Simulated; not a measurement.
# Mo4Au4S8, r2SCAN: a self-consistent calculation at fixed positions

Program: an electronic-structure code (development build), plane waves with its own PAW datasets. The cell is a known structure type with other elements put in, then strained and with its atoms displaced. It was generated, and needn't be a real material.

## Input

Lengths are in Å, energies in eV and positions fractional. Keys for the starting density, mixing and convergence are left out.

```yaml
crystal:
  lattice:
    - [3.748515, 5.856979, 0.167461]
    - [-3.315829, 5.945771, 0.043929]
    - [0.210708, 0.363675, 6.414506]
  atoms:
    - { symbol: Mo, position: [0.511142, 0.2335, 0.502359] }
    - { symbol: Mo, position: [0.506267, 0.753321, 0.482403] }
    - { symbol: Au, position: [0.046583, 0.692173, 0.003194] }
    - { symbol: Au, position: [0.963994, 0.287604, 0.990435] }
    - { symbol: Mo, position: [0.916492, 0.791908, 0.487955] }
    - { symbol: Mo, position: [0.082315, 0.192538, 0.503078] }
    - { symbol: S, position: [0.130688, 0.428082, 0.752801] }
    - { symbol: S, position: [0.908206, 0.561305, 0.23703] }
    - { symbol: S, position: [0.652428, 0.89354, 0.790939] }
    - { symbol: S, position: [0.349717, 0.096723, 0.206156] }
    - { symbol: S, position: [0.136467, 0.883762, 0.744038] }
    - { symbol: S, position: [0.865308, 0.118989, 0.221399] }
    - { symbol: S, position: [0.683429, 0.387207, 0.754896] }
    - { symbol: S, position: [0.308128, 0.647442, 0.255243] }
    - { symbol: Au, position: [0.546608, 0.194125, 0.01353] }
    - { symbol: Au, position: [0.461033, 0.799318, 0.976683] }
kpoints:
  mp_grid: { grid: [3, 3, 3], shift: [0.0, 0.0, 0.5] }
magnetization:
  spin_polarized: false
scf:
  occupations: { method: cold, width: 0.012 }
  lower_state_search: "off"
hamiltonian:
  pseudopotentials: { kind: paw }
  xc: r2scan
basis:
  ecutwfc: 500
```

## Result

- Free energy: -79764.0264 eV per cell, -4985.2517 eV per atom (its zero depends on the PAW datasets)
- Energy extrapolated to zero smearing: -79764.0262 eV per cell
- Valence electrons: 180
- k-points at the start of the run: 14
- Spin: not polarised

Electrons near each atom are the smooth valence density's integral over a sphere (radii in Å: Mo 1.40, Au 1.40, S 1.32). The spheres may overlap, only waves up to 11 Å⁻¹ are summed, and the values aren't ionic charges.

| Atom | Electrons |
|---|---|
| Mo 1 | 12.28 |
| Mo 2 | 12.37 |
| Au 3 | 18.45 |
| Au 4 | 18.45 |
| Mo 5 | 12.59 |
| Mo 6 | 12.53 |
| S 7 | 5.72 |
| S 8 | 5.96 |
| S 9 | 6.12 |
| S 10 | 5.98 |
| S 11 | 5.60 |
| S 12 | 5.79 |
| S 13 | 5.49 |
| S 14 | 5.54 |
| Au 15 | 18.33 |
| Au 16 | 18.40 |

Long-wave Fourier components of the smooth valence density, as its integral over the cell times exp(-iG·r), in electrons:

| h k l | d, Å | Re | Im |
|---|---|---|---|
| 0 0 1 | 6.402 | 22.9 | -0.02 |
| 1 0 0 | 6.109 | 1.39 | 0.06 |
| 0 1 0 | 5.998 | 9.23 | 0.63 |
| 1 1 0 | 5.888 | -9.16 | -0.55 |
| 1 0 1 | 4.608 | 0.89 | -1.07 |
| 1 1 1 | 4.504 | 3.84 | 0.28 |
| 0 1 -1 | 4.383 | -4.38 | -0.85 |
| 0 1 1 | 4.371 | -5.89 | -2.00 |
| 1 0 -1 | 4.253 | 3.74 | 0.18 |
| 1 1 -1 | 4.182 | -2.99 | 0.07 |
| 1 -1 0 | 3.528 | -22.5 | 1.64 |
| 2 1 0 | 3.461 | -8.95 | 0.13 |
| 1 2 0 | 3.401 | -0.59 | -2.89 |
| 0 0 2 | 3.201 | 58.9 | 3.58 |

This state isn't known to be the ground state.
